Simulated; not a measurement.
# Fe4Na4, a composed functional: a self-consistent calculation at fixed positions

Program: an electronic-structure code (development build), plane waves with its own PAW datasets. The cell is a known structure type with other elements put in, at an estimated volume. It was generated, and needn't be a real material.

## Input

Lengths are in Å, energies in eV and positions fractional. Keys for the starting density, mixing and convergence are left out.

```yaml
crystal:
  lattice:
    - [5.489826, 0.0, 0.0]
    - [0.0, 6.08098, 0.0]
    - [0.0, 0.0, 3.402015]
  atoms:
    - { symbol: Fe, position: [0.00316, 0.19929, 0.25] }
    - { symbol: Fe, position: [0.99684, 0.80071, 0.75] }
    - { symbol: Fe, position: [0.49684, 0.69929, 0.75] }
    - { symbol: Fe, position: [0.50316, 0.30071, 0.25] }
    - { symbol: Na, position: [0.19923, 0.57736, 0.2512] }
    - { symbol: Na, position: [0.80077, 0.42264, 0.7512] }
    - { symbol: Na, position: [0.30077, 0.07736, 0.7512] }
    - { symbol: Na, position: [0.69923, 0.92264, 0.2512] }
kpoints:
  mp_grid: { grid: [4, 3, 5], shift: [0.5, 0.5, 0.0] }
magnetization:
  spin_polarized: false
scf:
  occupations: { method: gaussian, width: 0.1437 }
  lower_state_search: "off"
hamiltonian:
  pseudopotentials: { kind: paw }
  xc: { exchange: r2scan, correlation: pbe }
basis:
  ecutwfc: 500
```

## Result

- Free energy: -23874.2142 eV per cell, -2984.2768 eV per atom (its zero depends on the PAW datasets)
- Energy extrapolated to zero smearing: -23874.1302 eV per cell
- Valence electrons: 100
- k-points at the start of the run: 12
- Spin: not polarised

Electrons near each atom are the smooth valence density's integral over a sphere (radii in Å: Fe 1.40, Na 1.40). The spheres may overlap, only waves up to 11 Å⁻¹ are summed, and the values aren't ionic charges.

| Atom | Electrons |
|---|---|
| Fe 1 | 15.44 |
| Fe 2 | 15.44 |
| Fe 3 | 15.44 |
| Fe 4 | 15.44 |
| Na 5 | 8.96 |
| Na 6 | 8.96 |
| Na 7 | 8.96 |
| Na 8 | 8.96 |

Long-wave Fourier components of the smooth valence density, as its integral over the cell times exp(-iG·r), in electrons:

| h k l | d, Å | Re | Im |
|---|---|---|---|
| 1 1 0 | 4.075 | 8.42 | 0.00 |
| 1 -1 0 | 4.075 | 8.42 | 0.00 |
| 0 2 0 | 3.041 | -22.2 | 0.00 |
| 0 1 1 | 2.969 | -31.0 | -0.09 |
| 0 1 -1 | 2.969 | 31.0 | -0.09 |
| 2 0 0 | 2.745 | 22.6 | 0.00 |
| 1 2 0 | 2.660 | -20.2 | 0.00 |
| 1 -2 0 | 2.660 | 20.2 | 0.00 |
| 1 1 1 | 2.611 | 20.6 | -0.16 |
| 1 1 -1 | 2.611 | -20.6 | -0.16 |
| 1 -1 1 | 2.611 | 20.6 | -0.16 |
| 1 -1 -1 | 2.611 | -20.6 | -0.16 |
| 2 1 0 | 2.502 | 5.26 | 0.00 |
| 2 -1 0 | 2.502 | -5.26 | 0.00 |

This state isn't known to be the ground state.
